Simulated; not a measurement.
# La2Sn2S4F2, r2SCAN: a self-consistent calculation at fixed positions

Program: an electronic-structure code (development build), plane waves with its own PAW datasets. The cell is a known structure type with other elements put in, then strained and with its atoms displaced. It was generated, and needn't be a real material.

## Input

Lengths are in Å, energies in eV and positions fractional. Keys for the starting density, mixing and convergence are left out.

```yaml
crystal:
  lattice:
    - [4.220204, -0.031718, -0.038753]
    - [-0.031583, 4.173629, -0.041738]
    - [-0.120419, -0.130245, 12.974951]
  atoms:
    - { symbol: La, position: [0.164859, 0.217991, 0.110004] }
    - { symbol: La, position: [0.759502, 0.789491, 0.90691] }
    - { symbol: Sn, position: [0.280098, 0.249488, 0.600594] }
    - { symbol: Sn, position: [0.747209, 0.689044, 0.399364] }
    - { symbol: S, position: [0.213622, 0.270385, 0.410454] }
    - { symbol: S, position: [0.772918, 0.708841, 0.577835] }
    - { symbol: S, position: [0.270076, 0.234817, 0.795829] }
    - { symbol: S, position: [0.787327, 0.730947, 0.206257] }
    - { symbol: F, position: [0.678243, 0.266255, 0.989674] }
    - { symbol: F, position: [0.250573, 0.817194, 0.997741] }
kpoints:
  mp_grid: { grid: [4, 4, 2], shift: [0.5, 0.5, 0.0] }
magnetization:
  spin_polarized: false
scf:
  occupations: { method: fermi_dirac }
  lower_state_search: "off"
hamiltonian:
  pseudopotentials: { kind: paw }
  xc: r2scan
basis:
  ecutwfc: 500
```

## Result

- Free energy: -29861.0109 eV per cell, -2986.1011 eV per atom (its zero depends on the PAW datasets)
- Energy extrapolated to zero smearing: -29860.9855 eV per cell
- Valence electrons: 88
- k-points at the start of the run: 16
- Spin: not polarised

Electrons near each atom are the smooth valence density's integral over a sphere (radii in Å: La 1.40, Sn 1.40, S 1.32, F 0.96). The spheres may overlap, only waves up to 11 Å⁻¹ are summed, and the values aren't ionic charges.

| Atom | Electrons |
|---|---|
| La 1 | 8.16 |
| La 2 | 8.14 |
| Sn 3 | 12.14 |
| Sn 4 | 12.27 |
| S 5 | 5.35 |
| S 6 | 5.40 |
| S 7 | 5.32 |
| S 8 | 5.35 |
| F 9 | 6.78 |
| F 10 | 6.81 |

Long-wave Fourier components of the smooth valence density, as its integral over the cell times exp(-iG·r), in electrons:

| h k l | d, Å | Re | Im |
|---|---|---|---|
| 0 0 1 | 12.971 | 1.67 | -0.71 |
| 0 0 2 | 6.486 | 21.7 | 1.05 |
| 0 0 3 | 4.324 | 8.59 | 2.24 |
| 1 0 0 | 4.219 | 0.69 | 0.37 |
| 0 1 0 | 4.173 | -0.66 | -1.41 |
| 1 0 -1 | 4.035 | -8.04 | 4.52 |
| 0 1 -1 | 3.996 | -0.36 | -2.55 |
| 1 0 1 | 3.990 | 9.03 | -4.48 |
| 0 1 1 | 3.949 | 16.7 | 3.13 |
| 1 0 -2 | 3.567 | 15.2 | 2.71 |
| 0 1 -2 | 3.542 | 17.1 | 3.16 |
| 1 0 2 | 3.507 | -19.5 | -0.48 |
| 0 1 2 | 3.477 | -15.1 | -1.70 |
| 0 0 4 | 3.243 | -10.9 | 2.75 |

This state isn't known to be the ground state.
